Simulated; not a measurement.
# GaMn3N, PBEsol: a self-consistent calculation at fixed positions

Program: an electronic-structure code (development build), plane waves with its own PAW datasets. The cell matches entry 1009074 of the Crystallography Open Database, at 0.981 times its volume per atom.

## Input

Lengths are in Å, energies in eV and positions fractional. Keys for the starting density, mixing and convergence are left out.

```yaml
crystal:
  lattice:
    - [3.8729437, 0.0, 0.0]
    - [0.0, 3.8729437, 0.0]
    - [0.0, 0.0, 3.8729437]
  atoms:
    - { symbol: Ga, position: [0.0, 0.0, 0.0] }
    - { symbol: Mn, position: [0.0, 0.5, 0.5] }
    - { symbol: Mn, position: [0.5, 0.0, 0.5] }
    - { symbol: Mn, position: [0.5, 0.5, 0.0] }
    - { symbol: "N", position: [0.5, 0.5, 0.5] }
kpoints:
  mp_grid: { grid: [5, 5, 5], shift: [0.0, 0.0, 0.0] }
magnetization:
  spin_polarized: false
scf:
  occupations: { method: fermi_dirac }
  lower_state_search: "off"
hamiltonian:
  pseudopotentials: { kind: paw }
  xc: pbesol
basis:
  ecutwfc: 420
```

## Result

- Free energy: -15729.1867 eV per cell, -3145.8373 eV per atom (its zero depends on the PAW datasets)
- Energy extrapolated to zero smearing: -15729.0434 eV per cell
- Valence electrons: 63
- k-points at the start of the run: 10
- Spin: not polarised

Electrons near each atom are the smooth valence density's integral over a sphere (radii in Å: Ga 1.40, Mn 1.40, N 1.02). The spheres may overlap, only waves up to 11 Å⁻¹ are summed, and the values aren't ionic charges.

| Atom | Electrons |
|---|---|
| Ga 1 | 12.18 |
| Mn 2 | 15.08 |
| Mn 3 | 15.08 |
| Mn 4 | 15.08 |
| N 5 | 5.19 |

Long-wave Fourier components of the smooth valence density, as its integral over the cell times exp(-iG·r), in electrons:

| h k l | d, Å | Re | Im |
|---|---|---|---|
| 0 0 1 | 3.873 | -5.46 | 0.00 |
| 0 1 0 | 3.873 | -5.46 | 0.00 |
| 1 0 0 | 3.873 | -5.46 | 0.00 |
| 0 1 1 | 2.739 | 1.82 | 0.00 |
| 0 1 -1 | 2.739 | 1.82 | 0.00 |
| 1 0 1 | 2.739 | 1.82 | 0.00 |
| 1 0 -1 | 2.739 | 1.82 | 0.00 |
| 1 1 0 | 2.739 | 1.82 | 0.00 |
| 1 -1 0 | 2.739 | 1.82 | 0.00 |
| 1 1 1 | 2.236 | 30.0 | 0.00 |
| 1 1 -1 | 2.236 | 30.0 | 0.00 |
| 1 -1 1 | 2.236 | 30.0 | 0.00 |
| 1 -1 -1 | 2.236 | 30.0 | 0.00 |
| 0 0 2 | 1.937 | 30.3 | 0.00 |

This state isn't known to be the ground state.
